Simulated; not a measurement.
# NBiCa3, PBE: a self-consistent calculation at fixed positions

Program: an electronic-structure code (development build), plane waves with its own PAW datasets. The cell is strained, with displaced atoms. It was generated, and needn't be a real material.

## Input

Lengths are in Å, energies in eV and positions fractional. Keys for the starting density, mixing and convergence are left out.

```yaml
crystal:
  lattice:
    - [4.77305, 0.002138, -0.001906]
    - [0.002138, 4.772098, -0.005445]
    - [-0.001906, -0.005445, 4.770068]
  atoms:
    - { symbol: "N", position: [0.497198, 0.498775, 0.500569] }
    - { symbol: Bi, position: [0.998806, 0.992738, 0.010044] }
    - { symbol: Ca, position: [0.995224, 0.504544, 0.482002] }
    - { symbol: Ca, position: [0.505235, 0.002853, 0.506664] }
    - { symbol: Ca, position: [0.490374, 0.507221, 0.013804] }
kpoints:
  mp_grid: { grid: [4, 4, 4], shift: [0.0, 0.0, 0.0] }
magnetization:
  spin_polarized: false
scf:
  occupations: { method: fermi_dirac }
  lower_state_search: "off"
hamiltonian:
  pseudopotentials: { kind: paw }
  xc: pbe
basis:
  ecutwfc: 420
```

## Result

- Free energy: -18236.0072 eV per cell, -3647.2014 eV per atom (its zero depends on the PAW datasets)
- Energy extrapolated to zero smearing: -18236.0039 eV per cell
- Valence electrons: 50
- k-points at the start of the run: 36
- Spin: not polarised

Electrons near each atom are the smooth valence density's integral over a sphere (radii in Å: N 1.02, Bi 1.40, Ca 1.40). The spheres may overlap, only waves up to 11 Å⁻¹ are summed, and the values aren't ionic charges.

| Atom | Electrons |
|---|---|
| N 1 | 4.80 |
| Bi 2 | 13.07 |
| Ca 3 | 8.62 |
| Ca 4 | 8.62 |
| Ca 5 | 8.62 |

Long-wave Fourier components of the smooth valence density, as its integral over the cell times exp(-iG·r), in electrons:

| h k l | d, Å | Re | Im |
|---|---|---|---|
| 1 0 0 | 4.773 | -0.69 | 0.02 |
| 0 1 0 | 4.772 | -0.71 | 0.92 |
| 0 0 1 | 4.770 | -0.70 | -1.92 |
| 0 1 -1 | 3.377 | 6.64 | -0.25 |
| 1 1 0 | 3.376 | 6.75 | 0.98 |
| 1 0 -1 | 3.375 | 6.82 | 0.38 |
| 1 -1 0 | 3.373 | 6.71 | 0.08 |
| 1 0 1 | 3.373 | 6.78 | -1.62 |
| 0 1 1 | 3.370 | 6.78 | 1.56 |
| 1 1 -1 | 2.759 | 19.5 | 0.64 |
| 1 -1 1 | 2.756 | 19.5 | -0.05 |
| 1 1 1 | 2.753 | 19.5 | -0.41 |
| 1 -1 -1 | 2.753 | 19.5 | 0.99 |
| 2 0 0 | 2.386 | 22.1 | 0.70 |

This state isn't known to be the ground state.
